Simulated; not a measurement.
# Tl8S16Cr8, a composed functional: a self-consistent calculation at fixed positions

Program: an electronic-structure code (development build), plane waves with its own PAW datasets. The cell is disordered. It was generated, and needn't be a real material.

## Input

Lengths are in Å, energies in eV and positions fractional. Keys for the starting density, mixing and convergence are left out.

```yaml
crystal:
  lattice:
    - [10.154092, -1.405042, 1.279619]
    - [-2.038042, 8.23078, -0.633351]
    - [1.513439, -1.686257, 8.658252]
  atoms:
    - { symbol: Tl, position: [0.469298, 0.619892, 0.832491] }
    - { symbol: Tl, position: [0.242233, 0.358782, 0.028893] }
    - { symbol: Tl, position: [0.748351, 0.893, 0.391513] }
    - { symbol: Tl, position: [0.048789, 0.908625, 0.444335] }
    - { symbol: Tl, position: [0.938399, 0.281391, 0.403989] }
    - { symbol: Tl, position: [0.814971, 0.413836, 0.211283] }
    - { symbol: Tl, position: [0.866501, 0.048313, 0.092702] }
    - { symbol: Tl, position: [0.256901, 0.585399, 0.644837] }
    - { symbol: S, position: [0.092943, 0.571135, 0.264255] }
    - { symbol: S, position: [0.002292, 0.307561, 0.919714] }
    - { symbol: S, position: [0.682399, 0.299348, 0.616399] }
    - { symbol: S, position: [0.295153, 0.408654, 0.327136] }
    - { symbol: S, position: [0.449816, 0.228228, 0.051818] }
    - { symbol: S, position: [0.559545, 0.516622, 0.318986] }
    - { symbol: S, position: [0.255979, 0.881054, 0.126177] }
    - { symbol: S, position: [0.323697, 0.135473, 0.350259] }
    - { symbol: Cr, position: [0.724452, 0.419351, 0.9242] }
    - { symbol: Cr, position: [0.616394, 0.718777, 0.10289] }
    - { symbol: Cr, position: [0.034814, 0.649919, 0.98643] }
    - { symbol: Cr, position: [0.716384, 0.60605, 0.543917] }
    - { symbol: Cr, position: [0.57248, 0.056631, 0.294832] }
    - { symbol: Cr, position: [0.168552, 0.979034, 0.872169] }
    - { symbol: Cr, position: [0.856337, 0.110295, 0.687056] }
    - { symbol: Cr, position: [0.894789, 0.817665, 0.770711] }
    - { symbol: S, position: [0.350197, 0.747454, 0.271012] }
    - { symbol: S, position: [0.199905, 0.226307, 0.697218] }
    - { symbol: S, position: [0.430004, 0.193307, 0.763475] }
    - { symbol: S, position: [0.964799, 0.518633, 0.689514] }
    - { symbol: S, position: [0.113092, 0.088293, 0.200157] }
    - { symbol: S, position: [0.455218, 0.355807, 0.555469] }
    - { symbol: S, position: [0.389809, 0.905015, 0.549269] }
    - { symbol: S, position: [0.566624, 0.933752, 0.729729] }
kpoints:
  mp_grid: { grid: [2, 3, 2], shift: [0.0, 0.5, 0.0] }
magnetization:
  spin_polarized: false
scf:
  occupations: { method: fermi_dirac, width: 0.0166 }
  lower_state_search: "off"
hamiltonian:
  pseudopotentials: { kind: paw }
  xc: { exchange: r2scan, correlation: pbesol }
basis:
  ecutwfc: 500
```

## Result

- Free energy: -133375.8660 eV per cell, -4167.9958 eV per atom (its zero depends on the PAW datasets)
- Energy extrapolated to zero smearing: -133375.8525 eV per cell
- Valence electrons: 312
- k-points at the start of the run: 8
- Spin: not polarised

Electrons near each atom are the smooth valence density's integral over a sphere (radii in Å: Tl 1.40, S 1.32, Cr 1.40). The spheres may overlap, only waves up to 11 Å⁻¹ are summed, and the values aren't ionic charges.

| Atom | Electrons |
|---|---|
| Tl 1 | 11.26 |
| Tl 2 | 11.32 |
| Tl 3 | 11.30 |
| Tl 4 | 11.22 |
| Tl 5 | 11.33 |
| Tl 6 | 11.32 |
| Tl 7 | 11.32 |
| Tl 8 | 11.25 |
| S 9 | 5.25 |
| S 10 | 5.28 |
| S 11 | 5.22 |
| S 12 | 5.18 |
| S 13 | 5.12 |
| S 14 | 5.19 |
| S 15 | 5.18 |
| S 16 | 5.18 |
| Cr 17 | 12.69 |
| Cr 18 | 12.76 |
| Cr 19 | 12.72 |
| Cr 20 | 12.80 |
| Cr 21 | 12.73 |
| Cr 22 | 12.75 |
| Cr 23 | 12.74 |
| Cr 24 | 12.75 |
| S 25 | 5.16 |
| S 26 | 5.20 |
| S 27 | 5.18 |
| S 28 | 5.23 |
| S 29 | 5.31 |
| S 30 | 5.27 |
| S 31 | 5.12 |
| S 32 | 5.11 |

Long-wave Fourier components of the smooth valence density, as its integral over the cell times exp(-iG·r), in electrons:

| h k l | d, Å | Re | Im |
|---|---|---|---|
| 1 0 0 | 9.321 | 16.7 | 20.8 |
| 0 0 1 | 8.329 | 5.65 | 1.27 |
| 0 1 0 | 7.715 | -1.56 | 1.61 |
| 1 -1 0 | 7.144 | 16.9 | 2.75 |
| 1 0 1 | 7.056 | 14.0 | -4.28 |
| 1 -1 1 | 6.759 | 11.5 | 4.32 |
| 0 1 -1 | 6.333 | -3.96 | 8.49 |
| 1 0 -1 | 5.611 | 2.10 | -21.8 |
| 1 1 0 | 5.197 | 9.41 | -5.76 |
| 0 1 1 | 5.164 | -20.2 | -7.19 |
| 2 -1 1 | 4.888 | -12.9 | -9.42 |
| 2 -1 0 | 4.693 | -10.6 | -5.40 |
| 2 0 0 | 4.661 | -12.3 | 3.86 |
| 1 -1 -1 | 4.656 | -7.53 | -22.8 |

This state isn't known to be the ground state.
